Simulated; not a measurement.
# Ag3Bi3S6, LDA: a self-consistent calculation at fixed positions

Program: an electronic-structure code (development build), plane waves with its own PAW datasets. The cell is a slab in vacuum. It was generated, and needn't be a real material.

## Input

Lengths are in Å, energies in eV and positions fractional. Keys for the starting density, mixing and convergence are left out.

```yaml
crystal:
  lattice:
    - [4.203471, 0.0, 0.0]
    - [2.104358, -3.616531, 0.0]
    - [0.0, 0.0, 33.6667406]
  atoms:
    - { symbol: Ag, position: [0.02089, 0.007312, 0.53049083] }
    - { symbol: Ag, position: [0.356247, 0.269556, 0.33382155] }
    - { symbol: Ag, position: [0.72828, 0.637155, 0.72305531] }
    - { symbol: Bi, position: [0.994275, 0.957254, 0.23601281] }
    - { symbol: Bi, position: [0.307706, 0.329851, 0.63167276] }
    - { symbol: Bi, position: [0.689321, 0.655948, 0.43623604] }
    - { symbol: S, position: [0.082918, 0.907456, 0.68315802] }
    - { symbol: S, position: [0.017118, 0.981772, 0.38230976] }
    - { symbol: S, position: [0.333499, 0.351581, 0.4897397] }
    - { symbol: S, position: [0.654611, 0.642767, 0.57004899] }
    - { symbol: S, position: [0.385757, 0.27944, 0.76398719] }
    - { symbol: S, position: [0.667123, 0.693078, 0.29351628] }
kpoints:
  mp_grid: { grid: [5, 5, 1], shift: [0.5, 0.5, 0.0] }
magnetization:
  spin_polarized: false
scf:
  occupations: { method: fermi_dirac }
hamiltonian:
  pseudopotentials: { kind: paw }
  xc: lda
basis:
  ecutwfc: 420
efield:
  axis: 3
  dipole_correction: true
  amplitude: 0.121
```

## Result

- Free energy: -63846.3358 eV per cell, -5320.5280 eV per atom (its zero depends on the PAW datasets)
- Energy extrapolated to zero smearing: -63846.2009 eV per cell
- Valence electrons: 138
- k-points at the start of the run: 13
- Spin: not polarised

Electrons near each atom are the smooth valence density's integral over a sphere (radii in Å: Ag 1.40, Bi 1.40, S 1.32). The spheres may overlap, only waves up to 11 Å⁻¹ are summed, and the values aren't ionic charges.

| Atom | Electrons |
|---|---|
| Ag 1 | 17.91 |
| Ag 2 | 17.89 |
| Ag 3 | 17.87 |
| Bi 4 | 12.58 |
| Bi 5 | 12.56 |
| Bi 6 | 12.54 |
| S 7 | 5.12 |
| S 8 | 5.07 |
| S 9 | 5.10 |
| S 10 | 5.06 |
| S 11 | 4.88 |
| S 12 | 5.07 |

Long-wave Fourier components of the smooth valence density, as its integral over the cell times exp(-iG·r), in electrons:

| h k l | d, Å | Re | Im |
|---|---|---|---|
| 0 0 1 | 33.667 | -73.0 | -0.03 |
| 0 0 2 | 16.833 | -19.6 | -1.73 |
| 0 0 3 | 11.222 | 18.7 | -0.48 |
| 0 0 4 | 8.417 | 22.5 | -0.51 |
| 0 0 5 | 6.733 | -18.3 | 13.0 |
| 0 0 6 | 5.611 | -2.62 | -16.8 |
| 0 0 7 | 4.809 | -1.92 | -2.33 |
| 0 0 8 | 4.208 | 4.28 | 11.1 |
| 0 0 9 | 3.741 | 12.2 | 17.3 |
| 1 1 0 | 3.635 | -7.22 | -0.42 |
| 1 0 0 | 3.633 | 4.37 | -0.18 |
| 0 1 0 | 3.616 | 2.78 | 0.05 |
| 1 1 1 | 3.615 | 11.6 | -5.97 |
| 1 1 -1 | 3.615 | -8.90 | 10.7 |

This state isn't known to be the ground state.
